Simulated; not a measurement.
# S2TlCo2, r2SCAN: a self-consistent calculation at fixed positions

Program: an electronic-structure code (development build), plane waves with its own PAW datasets. The cell is a slab in vacuum. It was generated, and needn't be a real material.

## Input

Lengths are in Å, energies in eV and positions fractional. Keys for the starting density, mixing and convergence are left out.

```yaml
crystal:
  lattice:
    - [7.003284, 0.0, 0.0]
    - [2.082259, -5.021897, 0.0]
    - [0.0, 0.0, 18.28042062]
  atoms:
    - { symbol: S, position: [0.314164, 0.449049, 0.46497836] }
    - { symbol: S, position: [0.704921, 0.762239, 0.46981968] }
    - { symbol: Tl, position: [0.996651, 0.118451, 0.46943741] }
    - { symbol: Co, position: [0.487176, 0.617371, 0.53502164] }
    - { symbol: Co, position: [0.491238, 0.112144, 0.53481983] }
kpoints:
  mp_grid: { grid: [3, 4, 1], shift: [0.5, 0.5, 0.0] }
magnetization:
  spin_polarized: false
scf:
  occupations: { method: gaussian, width: 0.0138 }
  lower_state_search: "off"
hamiltonian:
  pseudopotentials: { kind: paw }
  xc: r2scan
efield:
  axis: 3
  dipole_correction: true
basis:
  ecutwfc: 500
```

## Result

- Free energy: -23529.3710 eV per cell, -4705.8742 eV per atom (its zero depends on the PAW datasets)
- Energy extrapolated to zero smearing: -23529.3709 eV per cell
- Valence electrons: 59
- k-points at the start of the run: 6
- Spin: not polarised

Electrons near each atom are the smooth valence density's integral over a sphere (radii in Å: S 1.32, Tl 1.40, Co 1.39). The spheres may overlap, only waves up to 11 Å⁻¹ are summed, and the values aren't ionic charges.

| Atom | Electrons |
|---|---|
| S 1 | 5.29 |
| S 2 | 5.22 |
| Tl 3 | 11.11 |
| Co 4 | 16.41 |
| Co 5 | 16.45 |

Long-wave Fourier components of the smooth valence density, as the integral over the cell of the density times exp(-iG·r), in electrons:

| h k l | d, Å | Re | Im |
|---|---|---|---|
| 0 0 1 | 18.280 | -56.9 | 2.49 |
| 0 0 2 | 9.140 | 50.8 | -4.98 |
| 1 0 0 | 6.469 | -23.9 | -1.68 |
| 1 0 1 | 6.099 | 23.5 | -6.43 |
| 1 0 -1 | 6.099 | 22.7 | 9.63 |
| 0 0 3 | 6.093 | -41.9 | 7.45 |
| 1 0 2 | 5.280 | -21.6 | 13.9 |
| 1 0 -2 | 5.280 | -20.1 | -16.7 |
| 0 1 0 | 5.022 | 3.65 | -3.24 |
| 1 1 0 | 5.002 | 3.28 | -3.04 |
| 0 1 1 | 4.843 | -4.39 | 2.67 |
| 0 1 -1 | 4.843 | -2.79 | 3.61 |
| 1 1 1 | 4.825 | -3.62 | 2.36 |
| 1 1 -1 | 4.825 | -2.77 | 3.63 |

This state isn't known to be the ground state. Spin polarisation was switched off, and a magnetic state may lie much lower.
